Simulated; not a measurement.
# GeLaGa, a composed functional: a self-consistent calculation at fixed positions

Program: an electronic-structure code (development build), plane waves with its own PAW datasets. The cell is a known structure type with other elements put in, then strained and with its atoms displaced. It was generated, and needn't be a real material.

## Input

Lengths are in Å, energies in eV and positions fractional. Keys for the starting density, mixing and convergence are left out.

```yaml
crystal:
  lattice:
    - [0.027009, 3.345098, 3.382047]
    - [3.581979, -0.057841, 3.466897]
    - [3.504446, 3.352415, 0.019692]
  atoms:
    - { symbol: Ge, position: [0.508089, 0.510113, 0.471596] }
    - { symbol: La, position: [0.981461, 0.994293, 0.019861] }
    - { symbol: Ga, position: [0.253259, 0.227309, 0.268506] }
kpoints:
  mp_grid: { grid: [3, 3, 3], shift: [0, 0, 0] }
magnetization:
  spin_polarized: false
scf:
  occupations: { method: fermi_dirac }
hamiltonian:
  pseudopotentials: { kind: paw }
  xc: { exchange: pbesol, correlation: pbesol, exx: { coeff: 0.25 } }
basis:
  ecutwfc: 420
```

## Result

The hybrid ran on the mesh above. Its free energy and density were then corrected to a 5×5×5 mesh, by adding the change that a PBEsol run showed between the two meshes.

- Free energy: -14211.6534 eV per cell, -4737.2178 eV per atom (its zero depends on the PAW datasets)
- Valence electrons: 38
- k-points at the start of the run: 14
- Spin: not polarised

Electrons near each atom are the smooth valence density's integral over a sphere (radii in Å: Ge 1.40, La 1.40, Ga 1.40). The spheres may overlap, only waves up to 11 Å⁻¹ are summed, and the values aren't ionic charges.

| Atom | Electrons |
|---|---|
| Ge 1 | 12.71 |
| La 2 | 8.14 |
| Ga 3 | 12.03 |

Long-wave Fourier components of the smooth valence density, as its integral over the cell times exp(-iG·r), in electrons:

| h k l | d, Å | Re | Im |
|---|---|---|---|
| 0 1 0 | 4.055 | -3.74 | -9.37 |
| 1 1 1 | 3.964 | -5.36 | 9.75 |
| 0 0 1 | 3.938 | -6.36 | -12.9 |
| 1 0 0 | 3.924 | -5.60 | -9.02 |
| 0 1 1 | 3.528 | 5.57 | 0.48 |
| 1 1 0 | 3.413 | 5.32 | -1.64 |
| 1 0 1 | 3.377 | 5.29 | 2.61 |
| 1 2 1 | 2.491 | 19.3 | 1.38 |
| 1 -1 0 | 2.457 | 19.0 | -1.00 |
| 0 1 -1 | 2.424 | 18.3 | 0.45 |
| 1 1 2 | 2.422 | 18.6 | 0.89 |
| 1 0 -1 | 2.417 | 18.5 | -0.55 |
| 2 1 1 | 2.378 | 18.5 | 0.33 |
| 0 2 1 | 2.143 | -7.06 | 6.68 |

This state isn't known to be the ground state.
